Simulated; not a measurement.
# AlO2H2, r2SCAN: a self-consistent calculation at fixed positions

Program: an electronic-structure code (development build), plane waves with its own PAW datasets. The system is an isolated atom, molecule or cluster in a periodic box.

## Input

Lengths are in Å, energies in eV and positions fractional. Keys for the starting density, mixing and convergence are left out.

```yaml
crystal:
  lattice:
    - [9.629593, 0.0, 0.0]
    - [0.0, 11.252929, 0.0]
    - [0.0, 0.0, 11.124063]
  atoms:
    - { symbol: Al, position: [0.546911948, 0.590380452, 0.420016402] }
    - { symbol: O, position: [0.474795398, 0.615468093, 0.568864578] }
    - { symbol: H, position: [0.44935546, 0.547272948, 0.611013528] }
    - { symbol: O, position: [0.55064454, 0.434150931, 0.388986472] }
    - { symbol: H, position: [0.511747983, 0.384531907, 0.450644948] }
kpoints:
  mp_grid: { grid: [1, 1, 1], shift: [0.0, 0.0, 0.0] }
magnetization:
  spin_polarized: false
scf:
  occupations: { method: fermi_dirac }
  lower_state_search: "off"
hamiltonian:
  pseudopotentials: { kind: paw }
  xc: r2scan
basis:
  ecutwfc: 500
```

## Result

- Free energy: -1708.1721 eV per cell, -341.6344 eV per atom (its zero depends on the PAW datasets)
- Energy extrapolated to zero smearing: -1708.1028 eV per cell
- Valence electrons: 17
- k-points at the start of the run: 1
- Spin: not polarised

Electrons near each atom are the smooth valence density's integral over a sphere (radii in Å: Al 1.40, O 0.95, H 0.66). The spheres may overlap, only waves up to 11 Å⁻¹ are summed, and the values aren't ionic charges.

| Atom | Electrons |
|---|---|
| Al 1 | 2.60 |
| O 2 | 5.89 |
| H 3 | 1.14 |
| O 4 | 5.87 |
| H 5 | 1.06 |

Long-wave Fourier components of the smooth valence density, as its integral over the cell times exp(-iG·r), in electrons:

| h k l | d, Å | Re | Im |
|---|---|---|---|
| 0 1 0 | 11.253 | -13.6 | 2.60 |
| 0 0 1 | 11.124 | -13.7 | -2.24 |
| 1 0 0 | 9.630 | -15.6 | 1.44 |
| 0 1 1 | 7.911 | 7.80 | -0.24 |
| 0 1 -1 | 7.911 | 14.1 | -4.68 |
| 1 1 0 | 7.316 | 13.7 | -3.72 |
| 1 -1 0 | 7.316 | 11.2 | 1.07 |
| 1 0 1 | 7.281 | 14.7 | 0.91 |
| 1 0 -1 | 7.281 | 10.6 | -2.79 |
| 1 1 1 | 6.113 | -9.81 | 1.24 |
| 1 1 -1 | 6.113 | -12.4 | 5.12 |
| 1 -1 1 | 6.113 | -13.7 | -3.23 |
| 1 -1 -1 | 6.113 | -4.32 | 0.45 |
| 0 2 0 | 5.627 | 5.87 | -2.55 |

This state isn't known to be the ground state.
